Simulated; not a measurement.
# TaSn, a composed functional: a self-consistent calculation at fixed positions

Program: an electronic-structure code (development build), plane waves with its own PAW datasets. The cell is a known structure type with other elements put in, at an estimated volume. It was generated, and needn't be a real material.

## Input

Lengths are in Å, energies in eV and positions fractional. Keys for the starting density, mixing and convergence are left out.

```yaml
crystal:
  lattice:
    - [0.0, 2.827298, 2.827298]
    - [2.827298, 0.0, 2.827298]
    - [2.827298, 2.827298, 0.0]
  atoms:
    - { symbol: Ta, position: [0.0, 0.0, 0.0] }
    - { symbol: Sn, position: [0.5, 0.5, 0.5] }
kpoints:
  mp_grid: { grid: [3, 3, 3], shift: [0, 0, 0] }
magnetization:
  spin_polarized: false
scf:
  occupations: { method: fermi_dirac }
hamiltonian:
  pseudopotentials: { kind: paw }
  xc: { exchange: pbesol, correlation: pbesol, exx: { coeff: 0.086 } }
basis:
  ecutwfc: 420
```

## Result

The hybrid ran on the mesh above. Its free energy and density were then corrected to a 6×6×6 mesh, by adding the change that a PBEsol run showed between the two meshes.

- Free energy: -15774.6366 eV per cell, -7887.3183 eV per atom (its zero depends on the PAW datasets)
- Valence electrons: 27
- k-points at the start of the run: 4
- Spin: not polarised

Electrons near each atom are the smooth valence density's integral over a sphere (radii in Å: Ta 1.40, Sn 1.40). The spheres may overlap, only waves up to 11 Å⁻¹ are summed, and the values aren't ionic charges.

| Atom | Electrons |
|---|---|
| Ta 1 | 11.00 |
| Sn 2 | 12.59 |

Long-wave Fourier components of the smooth valence density, as its integral over the cell times exp(-iG·r), in electrons:

| h k l | d, Å | Re | Im |
|---|---|---|---|
| 0 0 1 | 3.265 | -1.66 | 0.00 |
| 0 1 0 | 3.265 | -1.66 | 0.00 |
| 1 0 0 | 3.265 | -1.66 | 0.00 |
| 1 1 1 | 3.265 | -1.66 | 0.00 |
| 0 1 1 | 2.827 | 13.7 | 0.00 |
| 1 0 1 | 2.827 | 13.7 | 0.00 |
| 1 1 0 | 2.827 | 13.7 | 0.00 |
| 0 1 -1 | 1.999 | 8.64 | 0.00 |
| 1 0 -1 | 1.999 | 8.64 | 0.00 |
| 1 1 2 | 1.999 | 8.64 | 0.00 |
| 1 2 1 | 1.999 | 8.64 | 0.00 |
| 1 -1 0 | 1.999 | 8.64 | 0.00 |
| 2 1 1 | 1.999 | 8.64 | 0.00 |
| 0 1 2 | 1.705 | -1.67 | 0.00 |

This state isn't known to be the ground state.
